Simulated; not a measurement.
# OsHf, PBE with spin-orbit coupling: a self-consistent calculation at fixed positions

Program: an electronic-structure code (development build), plane waves with its own PAW datasets. The cell matches entry 1523505 of the Crystallography Open Database, at 1.042 times its volume per atom.

## Input

Lengths are in Å, energies in eV and positions fractional. Keys for the starting density, mixing and convergence are left out.

```yaml
crystal:
  lattice:
    - [3.283655, 0.0, 0.0]
    - [0.0, 3.283655, 0.0]
    - [0.0, 0.0, 3.283655]
  atoms:
    - { symbol: Os, position: [0.5, 0.5, 0.5], spin: 2, spin_axis: [0.0, 0.0, 1.0] }
    - { symbol: Hf, position: [0.0, 0.0, 0.0] }
kpoints:
  mp_grid: { grid: [6, 6, 6], shift: [0.5, 0.5, 0.5] }
magnetization:
  noncollinear: true
  spin_orbit: true
scf:
  occupations: { method: fermi_dirac }
hamiltonian:
  pseudopotentials: { kind: paw_fr }
  xc: pbe
basis:
  ecutwfc: 420
```

## Result

- Free energy: -27155.1825 eV per cell, -13577.5912 eV per atom (its zero depends on the PAW datasets)
- Energy extrapolated to zero smearing: -27155.1802 eV per cell
- Valence electrons: 42
- k-points at the start of the run: 18
- Spin: spinor wavefunctions, with every site's spin moment under 0.01 μB

Electrons near each atom are the smooth valence density's integral over a sphere (radii in Å: Os 1.40, Hf 1.40). The spheres may overlap, only waves up to 11 Å⁻¹ are summed, and the values aren't ionic charges.

| Atom | Electrons |
|---|---|
| Os 1 | 14.85 |
| Hf 2 | 24.14 |

Long-wave Fourier components of the smooth valence density, as its integral over the cell times exp(-iG·r), in electrons:

| h k l | d, Å | Re | Im |
|---|---|---|---|
| 0 0 1 | 3.284 | 8.48 | 0.00 |
| 0 1 0 | 3.284 | 8.48 | 0.00 |
| 1 0 0 | 3.284 | 8.48 | 0.00 |
| 0 1 1 | 2.322 | 20.7 | 0.00 |
| 0 1 -1 | 2.322 | 20.7 | 0.00 |
| 1 0 1 | 2.322 | 20.7 | 0.00 |
| 1 0 -1 | 2.322 | 20.7 | 0.00 |
| 1 1 0 | 2.322 | 20.7 | 0.00 |
| 1 -1 0 | 2.322 | 20.7 | 0.00 |
| 1 1 1 | 1.896 | 6.85 | 0.00 |
| 1 1 -1 | 1.896 | 6.85 | 0.00 |
| 1 -1 1 | 1.896 | 6.85 | 0.00 |
| 1 -1 -1 | 1.896 | 6.85 | 0.00 |
| 0 0 2 | 1.642 | 12.4 | 0.00 |

This state isn't known to be the ground state.
